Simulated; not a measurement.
# F12Mg2Pd2, r2SCAN: a self-consistent calculation at fixed positions

Program: an electronic-structure code (development build), plane waves with its own PAW datasets. The cell is a slab in vacuum. It was generated, and needn't be a real material.

## Input

Lengths are in Å, energies in eV and positions fractional. Keys for the starting density, mixing and convergence are left out.

```yaml
crystal:
  lattice:
    - [5.219238, 0.0, 0.0]
    - [2.631854, 4.546337, 0.0]
    - [0.0, 0.0, 24.49024293]
  atoms:
    - { symbol: F, position: [0.998679, 0.272162, 0.47975409] }
    - { symbol: F, position: [0.712636, 0.847176, 0.6578478] }
    - { symbol: F, position: [0.65133, 0.879191, 0.47691823] }
    - { symbol: F, position: [0.366539, 0.484151, 0.65905154] }
    - { symbol: F, position: [0.37079, 0.558989, 0.47868427] }
    - { symbol: F, position: [0.091309, 0.153676, 0.65710441] }
    - { symbol: F, position: [0.659481, 0.237394, 0.38099136] }
    - { symbol: F, position: [0.386655, 0.851034, 0.55742175] }
    - { symbol: F, position: [0.990608, 0.626066, 0.3804009] }
    - { symbol: F, position: [0.680631, 0.240572, 0.55711511] }
    - { symbol: F, position: [0.270042, 0.966563, 0.38348177] }
    - { symbol: F, position: [0.006224, 0.563265, 0.55780068] }
    - { symbol: Mg, position: [0.31414, 0.265066, 0.43075469] }
    - { symbol: Mg, position: [0.043029, 0.870131, 0.60734107] }
    - { symbol: Pd, position: [0.968561, 0.969028, 0.34094846] }
    - { symbol: Pd, position: [0.662409, 0.574306, 0.51638056] }
kpoints:
  mp_grid: { grid: [4, 4, 1], shift: [0.5, 0.5, 0.0] }
magnetization:
  spin_polarized: false
scf:
  occupations: { method: fermi_dirac }
hamiltonian:
  pseudopotentials: { kind: paw }
  xc: r2scan
basis:
  ecutwfc: 500
```

## Result

- Free energy: -27532.6180 eV per cell, -1720.7886 eV per atom (its zero depends on the PAW datasets)
- Energy extrapolated to zero smearing: -27532.3093 eV per cell
- Valence electrons: 140
- k-points at the start of the run: 8
- Spin: not polarised

Electrons near each atom are the smooth valence density's integral over a sphere (radii in Å: F 0.96, Mg 1.40, Pd 1.40). The spheres may overlap, only waves up to 11 Å⁻¹ are summed, and the values aren't ionic charges.

| Atom | Electrons |
|---|---|
| F 1 | 6.77 |
| F 2 | 6.45 |
| F 3 | 6.76 |
| F 4 | 6.42 |
| F 5 | 6.79 |
| F 6 | 6.48 |
| F 7 | 6.78 |
| F 8 | 6.81 |
| F 9 | 6.70 |
| F 10 | 6.67 |
| F 11 | 6.75 |
| F 12 | 6.68 |
| Mg 13 | 9.14 |
| Mg 14 | 8.97 |
| Pd 15 | 17.56 |
| Pd 16 | 18.52 |

Long-wave Fourier components of the smooth valence density, as its integral over the cell times exp(-iG·r), in electrons:

| h k l | d, Å | Re | Im |
|---|---|---|---|
| 0 0 1 | 24.490 | -111 | -2.99 |
| 0 0 2 | 12.245 | 47.0 | 3.78 |
| 0 0 3 | 8.163 | 6.66 | -1.11 |
| 0 0 4 | 6.123 | -18.9 | -4.69 |
| 0 0 5 | 4.898 | -3.29 | 11.5 |
| 0 1 0 | 4.546 | 5.43 | 7.42 |
| 1 1 0 | 4.536 | 12.1 | -0.82 |
| 1 0 0 | 4.517 | 10.3 | 4.78 |
| 0 1 1 | 4.470 | -2.56 | -16.3 |
| 0 1 -1 | 4.470 | 8.23 | 4.53 |
| 1 1 1 | 4.460 | -0.46 | -0.08 |
| 1 1 -1 | 4.460 | -11.1 | 11.1 |
| 1 0 1 | 4.442 | -1.80 | -13.7 |
| 1 0 -1 | 4.442 | -2.55 | 2.92 |

This state isn't known to be the ground state.
